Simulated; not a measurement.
# Ba2P2Ag2, PBE: a self-consistent calculation at fixed positions

Program: an electronic-structure code (development build), plane waves with its own PAW datasets. The cell is strained, with displaced atoms. It was generated, and needn't be a real material.

## Input

Lengths are in Å, energies in eV and positions fractional. Keys for the starting density, mixing and convergence are left out.

```yaml
crystal:
  lattice:
    - [2.344714, 4.017547, 0.010067]
    - [-2.300704, 3.992138, 0.096526]
    - [-0.169763, 0.120838, 8.905291]
  atoms:
    - { symbol: Ba, position: [0.97997, 0.00495, 0.992859] }
    - { symbol: Ba, position: [0.974445, 0.040296, 0.497689] }
    - { symbol: P, position: [0.353092, 0.307015, 0.244036] }
    - { symbol: P, position: [0.638245, 0.674577, 0.738176] }
    - { symbol: Ag, position: [0.317229, 0.362852, 0.731762] }
    - { symbol: Ag, position: [0.618256, 0.682823, 0.267133] }
kpoints:
  mp_grid: { grid: [5, 5, 2], shift: [0.0, 0.0, 0.0] }
magnetization:
  spin_polarized: false
scf:
  occupations: { method: fermi_dirac }
  lower_state_search: "off"
hamiltonian:
  pseudopotentials: { kind: paw }
  xc: pbe
basis:
  ecutwfc: 420
```

## Result

- Free energy: -28595.8522 eV per cell, -4765.9754 eV per atom (its zero depends on the PAW datasets)
- Energy extrapolated to zero smearing: -28595.8479 eV per cell
- Valence electrons: 68
- k-points at the start of the run: 26
- Spin: not polarised

Electrons near each atom are the smooth valence density's integral over a sphere (radii in Å: Ba 1.40, P 1.39, Ag 1.40). The spheres may overlap, only waves up to 11 Å⁻¹ are summed, and the values aren't ionic charges.

| Atom | Electrons |
|---|---|
| Ba 1 | 7.34 |
| Ba 2 | 7.38 |
| P 3 | 4.39 |
| P 4 | 4.37 |
| Ag 5 | 18.07 |
| Ag 6 | 18.09 |

Long-wave Fourier components of the smooth valence density, as the integral over the cell of the density times exp(-iG·r), in electrons:

| h k l | d, Å | Re | Im |
|---|---|---|---|
| 0 0 1 | 8.898 | -4.20 | 0.23 |
| 0 0 2 | 4.449 | -25.3 | -0.25 |
| 1 0 0 | 4.037 | -10.5 | -2.13 |
| 1 1 0 | 4.003 | -3.43 | -0.88 |
| 0 1 0 | 3.996 | -8.00 | 0.67 |
| 0 1 1 | 3.710 | 20.8 | -2.98 |
| 1 0 -1 | 3.703 | -16.6 | -4.64 |
| 1 1 1 | 3.689 | -20.6 | 0.12 |
| 1 0 1 | 3.650 | 20.3 | 4.71 |
| 1 1 -1 | 3.614 | 22.8 | 2.12 |
| 0 1 -1 | 3.584 | -17.0 | 4.07 |
| 0 1 2 | 3.044 | 17.0 | -1.46 |
| 1 0 -2 | 3.019 | 27.7 | 4.09 |
| 1 1 2 | 3.017 | 22.7 | 1.67 |

This state isn't known to be the ground state.
